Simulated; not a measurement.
# F4B, PBE: a self-consistent calculation at fixed positions

Program: an electronic-structure code (development build), plane waves with its own PAW datasets. The cell is a known structure type with other elements put in, then strained and with its atoms displaced. It was generated, and needn't be a real material.

## Input

Lengths are in Å, energies in eV and positions fractional. Keys for the starting density, mixing and convergence are left out.

```yaml
crystal:
  lattice:
    - [-2.78542, 2.716384, 2.698627]
    - [2.720471, -2.519571, 2.436865]
    - [2.564218, 2.29837, -2.501814]
  atoms:
    - { symbol: F, position: [0.356961, 0.361793, 0.329099] }
    - { symbol: F, position: [0.654153, 0.006906, 0.99174] }
    - { symbol: F, position: [0.993525, 0.987965, 0.65607] }
    - { symbol: F, position: [0.991396, 0.648059, 0.986411] }
    - { symbol: B, position: [0.986951, 0.020445, 0.996873] }
kpoints:
  mp_grid: { grid: [5, 5, 5], shift: [0.0, 0.0, 0.0] }
magnetization:
  spin_polarized: false
scf:
  occupations: { method: fermi_dirac }
  lower_state_search: "off"
hamiltonian:
  pseudopotentials: { kind: paw }
  xc: pbe
basis:
  ecutwfc: 420
```

## Result

- Free energy: -3387.5736 eV per cell, -677.5147 eV per atom (its zero depends on the PAW datasets)
- Energy extrapolated to zero smearing: -3387.4644 eV per cell
- Valence electrons: 31
- k-points at the start of the run: 63
- Spin: not polarised

Electrons near each atom are the smooth valence density's integral over a sphere (radii in Å: F 0.96, B 1.15). The spheres may overlap, only waves up to 11 Å⁻¹ are summed, and the values aren't ionic charges.

| Atom | Electrons |
|---|---|
| F 1 | 6.61 |
| F 2 | 6.61 |
| F 3 | 6.69 |
| F 4 | 6.54 |
| B 5 | 4.04 |

Long-wave Fourier components of the smooth valence density, as its integral over the cell times exp(-iG·r), in electrons:

| h k l | d, Å | Re | Im |
|---|---|---|---|
| 1 -1 0 | 3.786 | 6.39 | 0.08 |
| 1 0 0 | 3.719 | 6.11 | 0.91 |
| 1 0 -1 | 3.710 | 6.88 | -1.15 |
| 0 1 0 | 3.637 | 5.75 | 0.22 |
| 0 0 1 | 3.479 | 6.79 | 0.55 |
| 0 1 -1 | 3.446 | 6.73 | -2.05 |
| 1 -1 -1 | 2.635 | -10.4 | 0.62 |
| 1 1 -1 | 2.562 | -10.3 | 0.70 |
| 1 -1 1 | 2.495 | -9.28 | -0.53 |
| 2 -1 -1 | 2.233 | -1.69 | -11.8 |
| 2 0 -1 | 2.196 | -2.28 | -10.5 |
| 2 -1 0 | 2.190 | -1.30 | -11.1 |
| 1 -2 0 | 2.140 | -2.21 | 10.1 |
| 1 1 0 | 2.103 | -1.04 | 11.2 |

This state isn't known to be the ground state.
